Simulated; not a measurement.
# Cs2Ni2Br6, r2SCAN +U: a self-consistent calculation at fixed positions

Program: an electronic-structure code (development build), plane waves with its own PAW datasets. The cell is a slab in vacuum. It was generated, and needn't be a real material.

## Input

Lengths are in Å, energies in eV and positions fractional. Keys for the starting density, mixing and convergence are left out.

```yaml
crystal:
  lattice:
    - [9.621051, 0.0, 0.0]
    - [3.091103, -6.530287, 0.0]
    - [0.0, 0.0, 11.984139]
  atoms:
    - { symbol: Cs, position: [0.080777, 0.460366, 0.299362] }
    - { symbol: Cs, position: [0.645193, 0.177798, 0.245462] }
    - { symbol: Ni, position: [0.380545, 0.808661, 0.267788] }
    - { symbol: Ni, position: [0.124329, 0.946569, 0.093179] }
    - { symbol: Br, position: [0.907494, 0.820816, 0.062899] }
    - { symbol: Br, position: [0.075278, 0.972601, 0.280562] }
    - { symbol: Br, position: [0.907654, 0.272286, 0.065472] }
    - { symbol: Br, position: [0.314349, 0.070471, 0.109909] }
    - { symbol: Br, position: [0.639372, 0.668178, 0.246673] }
    - { symbol: Br, position: [0.340793, 0.598825, 0.119917] }
kpoints:
  mp_grid: { grid: [2, 3, 1], shift: [0.0, 0.5, 0.0] }
magnetization:
  spin_polarized: false
scf:
  occupations: { method: fermi_dirac, width: 0.1382 }
  lower_state_search: "off"
hamiltonian:
  pseudopotentials: { kind: paw }
  xc: r2scan
  hubbard:
    projectors: all-electron-ortho-atomic
    sites: [{ species: Ni, l: d, u_eff: 4.47 }]
basis:
  ecutwfc: 500
```

## Result

- Free energy: -39823.9060 eV per cell, -3982.3906 eV per atom (its zero depends on the PAW datasets)
- Energy extrapolated to zero smearing: -39823.8002 eV per cell
- Valence electrons: 96
- k-points at the start of the run: 4
- Spin: not polarised

Electrons near each atom are the smooth valence density's integral over a sphere (radii in Å: Cs 1.40, Ni 1.38, Br 1.40). The spheres may overlap, only waves up to 11 Å⁻¹ are summed, and the values aren't ionic charges.

| Atom | Electrons |
|---|---|
| Cs 1 | 6.68 |
| Cs 2 | 6.68 |
| Ni 3 | 17.34 |
| Ni 4 | 17.54 |
| Br 5 | 6.03 |
| Br 6 | 6.20 |
| Br 7 | 6.06 |
| Br 8 | 6.13 |
| Br 9 | 6.15 |
| Br 10 | 6.12 |

Eigenvalues of the Hubbard occupation matrices (for one spin):

- Ni 3 3d: 0.43 0.98 0.99 0.99 0.99
- Ni 4 3d: 0.44 0.93 0.99 0.99 1.00

Long-wave Fourier components of the smooth valence density, as the integral over the cell of the density times exp(-iG·r), in electrons:

| h k l | d, Å | Re | Im |
|---|---|---|---|
| 0 0 1 | 11.984 | 31.9 | -70.4 |
| 1 0 0 | 8.696 | 8.07 | -23.7 |
| 1 0 1 | 7.038 | -4.74 | -6.19 |
| 1 0 -1 | 7.038 | 31.6 | -11.0 |
| 1 1 0 | 6.803 | 24.2 | -23.5 |
| 0 1 0 | 6.530 | 23.3 | 20.0 |
| 0 0 2 | 5.992 | -23.3 | -25.6 |
| 1 1 1 | 5.916 | -5.04 | -21.2 |
| 1 1 -1 | 5.916 | 34.1 | 11.0 |
| 0 1 1 | 5.734 | 32.4 | -11.6 |
| 0 1 -1 | 5.734 | -2.20 | 17.8 |
| 1 0 2 | 4.934 | 9.76 | -4.48 |
| 1 0 -2 | 4.934 | 29.5 | 14.5 |
| 2 1 0 | 4.652 | -11.5 | -6.13 |

This state isn't known to be the ground state. Spin polarisation was switched off, and a magnetic state may lie much lower.
